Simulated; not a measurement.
# Sb2Ni4Li6O12, a composed functional: a self-consistent calculation at fixed positions

Program: an electronic-structure code (development build), plane waves with its own PAW datasets. The cell is strained, with displaced atoms. It was generated, and needn't be a real material.

## Input

Lengths are in Å, energies in eV and positions fractional. Keys for the starting density, mixing and convergence are left out.

```yaml
crystal:
  lattice:
    - [2.692607, 4.550551, 0.019293]
    - [2.612764, -4.504406, 0.023925]
    - [3.477731, 0.035969, -10.015216]
  atoms:
    - { symbol: Sb, position: [0.029017, 0.029094, 0.997797] }
    - { symbol: Sb, position: [0.992573, 0.001472, 0.483059] }
    - { symbol: Ni, position: [0.327573, 0.671635, 0.028647] }
    - { symbol: Ni, position: [0.32957, 0.646099, 0.501474] }
    - { symbol: Ni, position: [0.671505, 0.307633, 0.009852] }
    - { symbol: Ni, position: [0.674739, 0.258729, 0.515218] }
    - { symbol: Li, position: [0.218573, 0.887981, 0.254904] }
    - { symbol: Li, position: [0.159529, 0.870609, 0.728651] }
    - { symbol: Li, position: [0.846636, 0.208279, 0.219575] }
    - { symbol: Li, position: [0.854616, 0.187769, 0.746879] }
    - { symbol: Li, position: [0.483001, 0.468752, 0.254026] }
    - { symbol: Li, position: [0.502277, 0.501739, 0.732519] }
    - { symbol: O, position: [0.751592, 0.790912, 0.38548] }
    - { symbol: O, position: [0.723754, 0.703035, 0.90389] }
    - { symbol: O, position: [0.217662, 0.204982, 0.120243] }
    - { symbol: O, position: [0.229003, 0.225253, 0.608987] }
    - { symbol: O, position: [0.391657, 0.023134, 0.398755] }
    - { symbol: O, position: [0.413429, 0.112248, 0.858527] }
    - { symbol: O, position: [0.887553, 0.597711, 0.140716] }
    - { symbol: O, position: [0.941543, 0.594833, 0.59532] }
    - { symbol: O, position: [0.592877, 0.86923, 0.119831] }
    - { symbol: O, position: [0.590425, 0.947212, 0.61126] }
    - { symbol: O, position: [0.090978, 0.391602, 0.382001] }
    - { symbol: O, position: [0.117277, 0.408235, 0.87724] }
kpoints:
  mp_grid: { grid: [4, 4, 2], shift: [0.0, 0.0, 0.5] }
magnetization:
  spin_polarized: false
scf:
  occupations: { method: fermi_dirac, width: 0.0176 }
  lower_state_search: "off"
hamiltonian:
  pseudopotentials: { kind: paw }
  xc: { exchange: { slater: 0.13, rpw86: 0.87 }, correlation: vwn5 }
basis:
  ecutwfc: 420
```

## Result

- Free energy: -44824.7307 eV per cell, -1867.6971 eV per atom (its zero depends on the PAW datasets)
- Energy extrapolated to zero smearing: -44824.7144 eV per cell
- Valence electrons: 192
- k-points at the start of the run: 16
- Spin: not polarised

Electrons near each atom are the smooth valence density's integral over a sphere (radii in Å: Sb 1.40, Ni 1.38, Li 1.40, O 0.95). The spheres may overlap, only waves up to 11 Å⁻¹ are summed, and the values aren't ionic charges.

| Atom | Electrons |
|---|---|
| Sb 1 | 13.72 |
| Sb 2 | 14.01 |
| Ni 3 | 17.69 |
| Ni 4 | 17.96 |
| Ni 5 | 17.42 |
| Ni 6 | 18.70 |
| Li 7 | 3.17 |
| Li 8 | 3.15 |
| Li 9 | 3.21 |
| Li 10 | 2.88 |
| Li 11 | 3.15 |
| Li 12 | 2.99 |
| O 13 | 5.80 |
| O 14 | 5.60 |
| O 15 | 5.82 |
| O 16 | 5.71 |
| O 17 | 5.74 |
| O 18 | 5.63 |
| O 19 | 5.65 |
| O 20 | 5.70 |
| O 21 | 5.74 |
| O 22 | 5.91 |
| O 23 | 5.79 |
| O 24 | 5.69 |

Long-wave Fourier components of the smooth valence density, as its integral over the cell times exp(-iG·r), in electrons:

| h k l | d, Å | Re | Im |
|---|---|---|---|
| 0 0 1 | 10.043 | -2.78 | -4.76 |
| 0 0 2 | 5.022 | 79.2 | -9.98 |
| 1 0 1 | 4.551 | -2.16 | -1.80 |
| 1 -1 0 | 4.527 | -11.8 | 8.63 |
| 0 1 1 | 4.483 | 0.41 | -0.33 |
| 1 0 0 | 4.425 | -6.45 | -3.37 |
| 0 1 0 | 4.364 | 1.83 | -6.64 |
| 1 -1 1 | 4.129 | 10.1 | -7.35 |
| 1 -1 -1 | 4.125 | 2.45 | -4.94 |
| 1 0 2 | 3.913 | -4.57 | 5.59 |
| 0 1 2 | 3.868 | 0.23 | 0.96 |
| 1 0 -1 | 3.683 | -1.25 | 1.38 |
| 0 1 -1 | 3.649 | -12.6 | 0.42 |
| 1 -1 2 | 3.364 | -15.2 | 16.8 |

This state isn't known to be the ground state.
